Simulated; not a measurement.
# H3RuZr, r2SCAN0: a self-consistent calculation at fixed positions

Program: an electronic-structure code (development build), plane waves with its own PAW datasets. The cell is a known structure type with other elements put in, at an estimated volume. It was generated, and needn't be a real material.

## Input

Lengths are in Å, energies in eV and positions fractional. Keys for the starting density, mixing and convergence are left out.

```yaml
crystal:
  lattice:
    - [3.604254, 0.0, 0.0]
    - [0.0, 3.604254, 0.0]
    - [0.0, 0.0, 3.604254]
  atoms:
    - { symbol: H, position: [0.0, 0.5, 0.5] }
    - { symbol: H, position: [0.5, 0.0, 0.5] }
    - { symbol: H, position: [0.5, 0.5, 0.0] }
    - { symbol: Ru, position: [0.0, 0.0, 0.0] }
    - { symbol: Zr, position: [0.5, 0.5, 0.5] }
kpoints:
  mp_grid: { grid: [3, 3, 3], shift: [0, 0, 0] }
magnetization:
  spin_polarized: false
scf:
  occupations: { method: cold, width: 0.0165 }
hamiltonian:
  pseudopotentials: { kind: paw }
  xc: r2scan0
basis:
  ecutwfc: 500
```

## Result

The hybrid ran on the mesh above. Its free energy and density were then corrected to a 5×5×5 mesh, by adding the change that an r2SCAN run showed between the two meshes.

- Free energy: -10128.6320 eV per cell, -2025.7264 eV per atom (its zero depends on the PAW datasets)
- Valence electrons: 31
- k-points at the start of the run: 4
- Spin: not polarised

Electrons near each atom are the smooth valence density's integral over a sphere (radii in Å: H 0.66, Ru 1.40, Zr 1.40). The spheres may overlap, only waves up to 11 Å⁻¹ are summed, and the values aren't ionic charges.

| Atom | Electrons |
|---|---|
| H 1 | 0.76 |
| H 2 | 0.76 |
| H 3 | 0.76 |
| Ru 4 | 14.82 |
| Zr 5 | 10.40 |

Long-wave Fourier components of the smooth valence density, as its integral over the cell times exp(-iG·r), in electrons:

| h k l | d, Å | Re | Im |
|---|---|---|---|
| 0 0 1 | 3.604 | 3.28 | 0.00 |
| 0 1 0 | 3.604 | 3.28 | 0.00 |
| 1 0 0 | 3.604 | 3.28 | 0.00 |
| 0 1 1 | 2.549 | 12.3 | 0.00 |
| 0 1 -1 | 2.549 | 12.3 | 0.00 |
| 1 0 1 | 2.549 | 12.3 | 0.00 |
| 1 0 -1 | 2.549 | 12.3 | 0.00 |
| 1 1 0 | 2.549 | 12.3 | 0.00 |
| 1 -1 0 | 2.549 | 12.3 | 0.00 |
| 1 1 1 | 2.081 | 4.32 | 0.00 |
| 1 1 -1 | 2.081 | 4.32 | 0.00 |
| 1 -1 1 | 2.081 | 4.32 | 0.00 |
| 1 -1 -1 | 2.081 | 4.32 | 0.00 |
| 0 0 2 | 1.802 | 8.63 | 0.00 |

A later search on this cell and these settings reached a state 59 meV per atom lower, so the state above isn't the ground state.
